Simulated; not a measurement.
# Si4S8, r2SCAN: a self-consistent calculation at fixed positions

Program: an electronic-structure code (development build), plane waves with its own PAW datasets. The cell is a known structure type with other elements put in, then strained and with its atoms displaced. It was generated, and needn't be a real material.

## Input

Lengths are in Å, energies in eV and positions fractional. Keys for the starting density, mixing and convergence are left out.

```yaml
crystal:
  lattice:
    - [5.824534, 0.143619, 0.075237]
    - [0.143619, 5.8993, -0.035343]
    - [0.075237, -0.035343, 5.771613]
  atoms:
    - { symbol: Si, position: [0.008191, 0.982937, 0.983896] }
    - { symbol: Si, position: [0.479643, 0.995141, 0.505344] }
    - { symbol: Si, position: [0.52992, 0.502495, 0.003754] }
    - { symbol: Si, position: [0.01195, 0.464911, 0.506579] }
    - { symbol: S, position: [0.392897, 0.361509, 0.367026] }
    - { symbol: S, position: [0.099702, 0.621294, 0.884957] }
    - { symbol: S, position: [0.889673, 0.128489, 0.651647] }
    - { symbol: S, position: [0.652243, 0.878981, 0.095952] }
    - { symbol: S, position: [0.598677, 0.606972, 0.635427] }
    - { symbol: S, position: [0.898985, 0.369386, 0.108741] }
    - { symbol: S, position: [0.139372, 0.874886, 0.370293] }
    - { symbol: S, position: [0.364304, 0.120524, 0.879434] }
kpoints:
  mp_grid: { grid: [3, 3, 3], shift: [0.5, 0.5, 0.0] }
magnetization:
  spin_polarized: false
scf:
  occupations: { method: fermi_dirac }
  lower_state_search: "off"
hamiltonian:
  pseudopotentials: { kind: paw }
  xc: r2scan
basis:
  ecutwfc: 500
```

## Result

- Free energy: -9801.2646 eV per cell, -816.7721 eV per atom (its zero depends on the PAW datasets)
- Energy extrapolated to zero smearing: -9801.1799 eV per cell
- Valence electrons: 64
- k-points at the start of the run: 14
- Spin: not polarised

Electrons near each atom are the smooth valence density's integral over a sphere (radii in Å: Si 1.40, S 1.32). The spheres may overlap, only waves up to 11 Å⁻¹ are summed, and the values aren't ionic charges.

| Atom | Electrons |
|---|---|
| Si 1 | 3.76 |
| Si 2 | 3.32 |
| Si 3 | 3.37 |
| Si 4 | 3.25 |
| S 5 | 5.43 |
| S 6 | 5.44 |
| S 7 | 5.46 |
| S 8 | 5.39 |
| S 9 | 5.39 |
| S 10 | 5.43 |
| S 11 | 5.36 |
| S 12 | 5.41 |

Long-wave Fourier components of the smooth valence density, as its integral over the cell times exp(-iG·r), in electrons:

| h k l | d, Å | Re | Im |
|---|---|---|---|
| 0 1 0 | 5.894 | 0.20 | -1.08 |
| 1 0 0 | 5.818 | 0.97 | -0.68 |
| 0 0 1 | 5.770 | 2.26 | 1.61 |
| 1 1 0 | 4.246 | 0.10 | -1.17 |
| 1 0 1 | 4.152 | 0.81 | 2.31 |
| 0 1 -1 | 4.150 | 0.32 | 0.69 |
| 0 1 1 | 4.096 | 0.49 | 0.90 |
| 1 0 -1 | 4.044 | 2.59 | 1.53 |
| 1 -1 0 | 4.042 | 0.76 | -0.65 |
| 1 1 1 | 3.436 | -3.48 | 1.02 |
| 1 1 -1 | 3.404 | -6.03 | 0.35 |
| 1 -1 1 | 3.354 | -3.83 | 0.57 |
| 1 -1 -1 | 3.269 | -2.21 | 0.18 |
| 0 2 0 | 2.947 | 3.64 | 0.57 |

This state isn't known to be the ground state.
